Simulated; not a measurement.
# Fe2Rb2S4, PBEsol with spin-orbit coupling: a self-consistent calculation at fixed positions

Program: an electronic-structure code (development build), plane waves with its own PAW datasets. The cell is strained, with displaced atoms. It was generated, and needn't be a real material.

## Input

Lengths are in Å, energies in eV and positions fractional. Keys for the starting density, mixing and convergence are left out.

```yaml
crystal:
  lattice:
    - [3.4439, 5.778573, 0.134468]
    - [3.790753, -5.993181, -0.042508]
    - [2.002231, -0.13795, -5.284679]
  atoms:
    - { symbol: Fe, position: [0.000646, 0.991782, 0.759614], spin: 4, spin_axis: [0.35419, -0.0244, -0.93485] }
    - { symbol: Fe, position: [0.997813, 0.999434, 0.259444], spin: -4, spin_axis: [0.35419, -0.0244, -0.93485] }
    - { symbol: Rb, position: [0.36735, 0.669876, 0.757488] }
    - { symbol: Rb, position: [0.654688, 0.371113, 0.243046] }
    - { symbol: S, position: [0.28467, 0.079053, 0.940577] }
    - { symbol: S, position: [0.93688, 0.690126, 0.575016] }
    - { symbol: S, position: [0.698941, 0.907327, 0.064453] }
    - { symbol: S, position: [0.072665, 0.297556, 0.428416] }
kpoints:
  mp_grid: { grid: [3, 3, 4], shift: [0.5, 0.0, 0.0] }
magnetization:
  noncollinear: true
  spin_orbit: true
scf:
  occupations: { method: fermi_dirac }
hamiltonian:
  pseudopotentials: { kind: paw_fr }
  xc: pbesol
basis:
  ecutwfc: 420
```

## Result

- Free energy: -18878.5211 eV per cell, -2359.8151 eV per atom (its zero depends on the PAW datasets)
- Energy extrapolated to zero smearing: -18878.5100 eV per cell
- Valence electrons: 74
- k-points at the start of the run: 36
- Spin: spinor wavefunctions
- Total spin moment of the cell: about (0.0, 0.0, 0.0) μB

Electrons near each atom are the smooth valence density's integral over a sphere (radii in Å: Fe 1.40, Rb 1.40, S 1.32). The spheres may overlap, only waves up to 11 Å⁻¹ are summed, and the values aren't ionic charges. The spin moments are the program's own, under a smooth weight round each atom that overlaps its neighbours', so an atom can show some of a neighbour's spin and they needn't add up to the total.

| Atom | Electrons | Spin moment (x, y, z), μB |
|---|---|---|
| Fe 1 | 15.66 | 1.02, -0.08, -2.73 |
| Fe 2 | 15.59 | -1.03, 0.09, 2.75 |
| Rb 3 | 7.45 | 0.00, 0.00, 0.00 |
| Rb 4 | 7.44 | 0.00, 0.00, 0.00 |
| S 5 | 5.37 | 0.01, 0.00, -0.01 |
| S 6 | 5.22 | -0.01, 0.00, 0.04 |
| S 7 | 5.32 | 0.01, 0.00, -0.04 |
| S 8 | 5.23 | 0.00, 0.00, -0.01 |

Long-wave Fourier components of the smooth valence density, as its integral over the cell times exp(-iG·r), in electrons:

| h k l | d, Å | Re | Im |
|---|---|---|---|
| 0 1 0 | 5.999 | 25.7 | 2.13 |
| 1 -1 0 | 5.876 | 28.5 | -0.91 |
| 1 0 0 | 5.770 | 26.3 | 0.35 |
| 0 0 1 | 5.308 | 0.86 | -0.05 |
| 0 1 1 | 4.801 | -3.37 | 1.59 |
| 1 0 1 | 4.584 | 1.88 | -0.25 |
| 1 -1 -1 | 4.000 | 4.85 | 0.85 |
| 1 -1 1 | 3.880 | -2.48 | -0.93 |
| 0 1 -1 | 3.467 | 16.8 | -0.46 |
| 1 -2 0 | 3.462 | 31.6 | 1.03 |
| 1 0 -1 | 3.461 | -16.2 | 0.34 |
| 1 1 1 | 3.443 | -0.29 | -0.35 |
| 1 1 0 | 3.396 | 24.7 | -1.60 |
| 2 -1 0 | 3.329 | 29.3 | -1.20 |

This state isn't known to be the ground state.
